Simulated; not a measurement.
# Au2Gd2, PBE +U: a self-consistent calculation at fixed positions

Program: an electronic-structure code (development build), plane waves with its own PAW datasets. The cell matches entry 1510156 of the Crystallography Open Database, at 1.000 times its volume per atom.

## Input

Lengths are in Å, energies in eV and positions fractional. Keys for the starting density, mixing and convergence are left out.

```yaml
crystal:
  lattice:
    - [3.593111, 0.0, 0.0]
    - [0.0, 3.593111, 0.0]
    - [0.0, 0.0, 7.18622201]
  atoms:
    - { symbol: Au, position: [0.0, 0.0, 0.0] }
    - { symbol: Au, position: [0.0, 0.0, 0.5] }
    - { symbol: Gd, position: [0.5, 0.5, 0.25] }
    - { symbol: Gd, position: [0.5, 0.5, 0.75] }
kpoints:
  mp_grid: { grid: [5, 5, 3], shift: [0.5, 0.5, 0.0] }
magnetization:
  spin_polarized: true
scf:
  occupations: { method: fermi_dirac, width: 0.0217 }
hamiltonian:
  pseudopotentials: { kind: paw }
  xc: pbe
  hubbard:
    projectors: all-electron-ortho-atomic
    sites: [{ species: Gd, l: f, u_eff: 5.94 }]
basis:
  ecutwfc: 420
```

## Result

- Free energy: -44965.9492 eV per cell, -11241.4873 eV per atom (its zero depends on the PAW datasets)
- Energy extrapolated to zero smearing: -44965.9455 eV per cell
- Valence electrons: 74
- k-points at the start of the run: 12
- Spin: collinear
- Total spin moment of the cell: about 14.8 μB

Electrons near each atom are the smooth valence density's integral over a sphere (radii in Å: Au 1.40, Gd 1.40). The spheres may overlap, only waves up to 11 Å⁻¹ are summed, and the values aren't ionic charges. The spin moments are the program's own, from other spheres that don't overlap.

| Atom | Electrons | Spin moment, μB |
|---|---|---|
| Au 1 | 17.90 | 0.02 |
| Au 2 | 17.90 | 0.02 |
| Gd 3 | 15.71 | 7.18 |
| Gd 4 | 15.71 | 7.18 |

Long-wave Fourier components of the smooth valence density, as its integral over the cell times exp(-iG·r), in electrons:

| h k l | d, Å | Re | Im |
|---|---|---|---|
| 0 0 2 | 3.593 | 3.15 | 0.00 |
| 0 1 0 | 3.593 | 3.16 | 0.00 |
| 1 0 0 | 3.593 | 3.16 | 0.00 |
| 0 1 2 | 2.541 | 37.3 | 0.00 |
| 0 1 -2 | 2.541 | 37.3 | 0.00 |
| 1 0 2 | 2.541 | 37.3 | 0.00 |
| 1 0 -2 | 2.541 | 37.3 | 0.00 |
| 1 1 0 | 2.541 | 37.3 | 0.00 |
| 1 -1 0 | 2.541 | 37.3 | 0.00 |
| 1 1 2 | 2.075 | 0.97 | 0.00 |
| 1 1 -2 | 2.075 | 0.97 | 0.00 |
| 1 -1 2 | 2.075 | 0.97 | 0.00 |
| 1 -1 -2 | 2.075 | 0.97 | 0.00 |
| 0 0 4 | 1.797 | 22.2 | 0.00 |

This state isn't known to be the ground state.
